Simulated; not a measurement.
# Pd2Sr4O6, PBE: a self-consistent calculation at fixed positions

Program: an electronic-structure code (development build), plane waves with its own PAW datasets. The cell is a slab in vacuum. It was generated, and needn't be a real material.

## Input

Lengths are in Å, energies in eV and positions fractional. Keys for the starting density, mixing and convergence are left out.

```yaml
crystal:
  lattice:
    - [3.541436, 0.0, 0.0]
    - [-0.121081, -3.98457, 0.0]
    - [0.0, 0.0, 27.78648782]
  atoms:
    - { symbol: Pd, position: [0.480257, 0.961513, 0.46760267] }
    - { symbol: Pd, position: [0.024664, 0.4983, 0.69382164] }
    - { symbol: Sr, position: [0.96063, 0.424082, 0.39939418] }
    - { symbol: Sr, position: [0.55967, 0.973704, 0.63338882] }
    - { symbol: Sr, position: [0.407802, 0.923274, 0.30590408] }
    - { symbol: Sr, position: [0.997791, 0.469536, 0.53104102] }
    - { symbol: O, position: [0.925458, 0.435686, 0.31600625] }
    - { symbol: O, position: [0.480018, 0.954575, 0.54217107] }
    - { symbol: O, position: [0.469807, 0.910345, 0.39780798] }
    - { symbol: O, position: [0.009736, 0.448874, 0.62336211] }
    - { symbol: O, position: [0.482091, 0.476584, 0.47057092] }
    - { symbol: O, position: [0.019547, 0.95576, 0.69409592] }
kpoints:
  mp_grid: { grid: [5, 5, 1], shift: [0.0, 0.0, 0.0] }
magnetization:
  spin_polarized: false
scf:
  occupations: { method: fermi_dirac }
  lower_state_search: "off"
hamiltonian:
  pseudopotentials: { kind: paw }
  xc: pbe
efield:
  axis: 3
  dipole_correction: true
basis:
  ecutwfc: 420
```

## Result

- Free energy: -31533.7163 eV per cell, -2627.8097 eV per atom (its zero depends on the PAW datasets)
- Energy extrapolated to zero smearing: -31533.6550 eV per cell
- Valence electrons: 112
- k-points at the start of the run: 13
- Spin: not polarised

Electrons near each atom are the smooth valence density's integral over a sphere (radii in Å: Pd 1.40, Sr 1.40, O 0.95). The spheres may overlap, only waves up to 11 Å⁻¹ are summed, and the values aren't ionic charges.

| Atom | Electrons |
|---|---|
| Pd 1 | 17.79 |
| Pd 2 | 17.63 |
| Sr 3 | 8.18 |
| Sr 4 | 8.19 |
| Sr 5 | 8.04 |
| Sr 6 | 8.17 |
| O 7 | 5.58 |
| O 8 | 5.61 |
| O 9 | 5.66 |
| O 10 | 5.63 |
| O 11 | 5.75 |
| O 12 | 5.70 |

Long-wave Fourier components of the smooth valence density, as its integral over the cell times exp(-iG·r), in electrons:

| h k l | d, Å | Re | Im |
|---|---|---|---|
| 0 0 1 | 27.787 | -76.6 | 8.55 |
| 0 0 2 | 13.893 | 10.2 | -2.79 |
| 0 0 3 | 9.262 | 19.1 | -13.2 |
| 0 0 4 | 6.947 | 2.98 | 22.1 |
| 0 0 5 | 5.557 | -29.3 | -15.6 |
| 0 0 6 | 4.631 | 20.6 | 3.19 |
| 0 1 0 | 3.985 | -0.98 | 4.12 |
| 0 0 7 | 3.970 | 7.64 | 1.93 |
| 0 1 1 | 3.944 | -3.21 | -11.4 |
| 0 1 -1 | 3.944 | -3.75 | 5.82 |
| 0 1 2 | 3.830 | 10.1 | 7.34 |
| 0 1 -2 | 3.830 | 11.7 | -5.99 |
| 0 1 3 | 3.660 | -9.60 | 0.34 |
| 0 1 -3 | 3.660 | -12.8 | -1.97 |

This state isn't known to be the ground state.
